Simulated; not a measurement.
# C3Mo2Eu2, PBE +U: a self-consistent calculation at fixed positions

Program: an electronic-structure code (development build), plane waves with its own PAW datasets. The cell is a known structure type with other elements put in, then strained and with its atoms displaced. It was generated, and needn't be a real material.

## Input

Lengths are in Å, energies in eV and positions fractional. Keys for the starting density, mixing and convergence are left out.

```yaml
crystal:
  lattice:
    - [-0.040201, 3.445706, 0.066755]
    - [5.955908, -1.793174, -0.079147]
    - [2.171686, -0.131063, -5.459106]
  atoms:
    - { symbol: C, position: [0.794573, 0.511458, 0.710809] }
    - { symbol: C, position: [0.242126, 0.481726, 0.258662] }
    - { symbol: C, position: [0.990864, 0.956709, 0.99789] }
    - { symbol: Mo, position: [0.103362, 0.286499, 0.695863] }
    - { symbol: Mo, position: [0.867409, 0.713119, 0.344145] }
    - { symbol: Eu, position: [0.39439, 0.738384, 0.837504] }
    - { symbol: Eu, position: [0.630749, 0.199401, 0.175607] }
kpoints:
  mp_grid: { grid: [6, 4, 4], shift: [0.0, 0.0, 0.0] }
magnetization:
  spin_polarized: true
scf:
  occupations: { method: cold, width: 0.0516 }
hamiltonian:
  pseudopotentials: { kind: paw }
  xc: pbe
  hubbard:
    projectors: all-electron-ortho-atomic
    sites: [{ species: Eu, l: f, u_eff: 3.67 }]
basis:
  ecutwfc: 420
```

## Result

- Free energy: -28194.4370 eV per cell, -4027.7767 eV per atom (its zero depends on the PAW datasets)
- Energy extrapolated to zero smearing: -28194.4371 eV per cell
- Valence electrons: 74
- k-points at the start of the run: 52
- Spin: collinear
- Total spin moment of the cell: about 13.8 μB

Electrons near each atom are the smooth valence density's integral over a sphere (radii in Å: C 1.06, Mo 1.40, Eu 1.40). The spheres may overlap, only waves up to 11 Å⁻¹ are summed, and the values aren't ionic charges. The spin moments are the program's own, from other spheres that don't overlap.

| Atom | Electrons | Spin moment, μB |
|---|---|---|
| C 1 | 3.93 | -0.02 |
| C 2 | 3.59 | -0.03 |
| C 3 | 3.84 | -0.05 |
| Mo 4 | 12.76 | 0.03 |
| Mo 5 | 12.83 | 0.03 |
| Eu 6 | 15.04 | 6.29 |
| Eu 7 | 14.98 | 6.50 |

Long-wave Fourier components of the smooth valence density, as its integral over the cell times exp(-iG·r), in electrons:

| h k l | d, Å | Re | Im |
|---|---|---|---|
| 0 1 0 | 5.498 | -5.47 | 1.44 |
| 0 0 1 | 5.439 | 5.86 | 0.65 |
| 0 1 1 | 4.896 | 3.38 | -4.99 |
| 0 1 -1 | 3.296 | 10.0 | 3.55 |
| 1 -1 0 | 3.293 | -5.03 | 4.59 |
| 1 0 0 | 3.279 | 0.45 | 2.43 |
| 1 -1 -1 | 3.024 | 9.98 | 1.51 |
| 0 2 1 | 2.939 | -10.0 | -3.10 |
| 0 1 2 | 2.912 | -19.6 | 2.07 |
| 1 0 1 | 2.907 | 6.06 | -0.37 |
| 0 2 0 | 2.749 | -22.4 | -5.35 |
| 0 0 2 | 2.720 | -19.1 | 1.96 |
| 1 0 -1 | 2.719 | -23.3 | -2.97 |
| 1 -1 1 | 2.647 | -22.6 | 4.92 |

This state isn't known to be the ground state.
